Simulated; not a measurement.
# Br3Cd2, a composed functional: a self-consistent calculation at fixed positions

Program: an electronic-structure code (development build), plane waves with its own PAW datasets. The cell is a crystal's, with a point defect. It was generated, and needn't be a real material.

## Input

Lengths are in Å, energies in eV and positions fractional. Keys for the starting density, mixing and convergence are left out.

```yaml
crystal:
  lattice:
    - [2.003523, 3.516101, 0.009561]
    - [-2.032938, 3.533084, -0.008815]
    - [0.057924, 0.001358, 12.760572]
  atoms:
    - { symbol: Br, position: [0.329143, 0.32868, 0.010433] }
    - { symbol: Br, position: [0.73796, 0.640294, 0.531514] }
    - { symbol: Cd, position: [0.329713, 0.328775, 0.371759] }
    - { symbol: Cd, position: [0.67929, 0.634322, 0.877582] }
    - { symbol: Br, position: [0.056086, 0.992624, 0.748561] }
kpoints:
  mp_grid: { grid: [3, 3, 1], shift: [0, 0, 0] }
magnetization:
  spin_polarized: false
scf:
  occupations: { method: fermi_dirac }
hamiltonian:
  pseudopotentials: { kind: paw }
  xc: { exchange: pbe, correlation: pbe, exx: { coeff: 0.09 } }
basis:
  ecutwfc: 420
```

## Result

The hybrid ran on the mesh above. Its free energy and density were then corrected to a 5×5×2 mesh, by adding the change that a PBE run showed between the two meshes.

- Free energy: -24864.9975 eV per cell, -4972.9995 eV per atom (its zero depends on the PAW datasets)
- Valence electrons: 61
- k-points at the start of the run: 5
- Spin: not polarised

Electrons near each atom are the smooth valence density's integral over a sphere (radii in Å: Br 1.40, Cd 1.40). The spheres may overlap, only waves up to 11 Å⁻¹ are summed, and the values aren't ionic charges.

| Atom | Electrons |
|---|---|
| Br 1 | 6.04 |
| Br 2 | 5.97 |
| Cd 3 | 18.43 |
| Cd 4 | 18.49 |
| Br 5 | 6.04 |

Long-wave Fourier components of the smooth valence density, as its integral over the cell times exp(-iG·r), in electrons:

| h k l | d, Å | Re | Im |
|---|---|---|---|
| 0 0 1 | 12.760 | 0.53 | 7.07 |
| 0 0 2 | 6.380 | 5.24 | 32.7 |
| 0 0 3 | 4.253 | 1.94 | -1.64 |
| 1 1 0 | 3.525 | -14.9 | -1.76 |
| 0 1 0 | 3.515 | -17.2 | -2.21 |
| 1 0 0 | 3.490 | -11.9 | -0.48 |
| 1 1 1 | 3.397 | 21.7 | -7.93 |
| 1 1 -1 | 3.397 | -17.7 | -17.4 |
| 0 1 -1 | 3.396 | 15.9 | 9.38 |
| 0 1 1 | 3.382 | -19.1 | 12.3 |
| 1 0 1 | 3.373 | -18.8 | 15.6 |
| 1 0 -1 | 3.360 | 16.7 | 7.66 |
| 0 0 4 | 3.190 | -19.3 | -3.21 |
| 0 1 -2 | 3.089 | -8.57 | 14.9 |

This state isn't known to be the ground state.
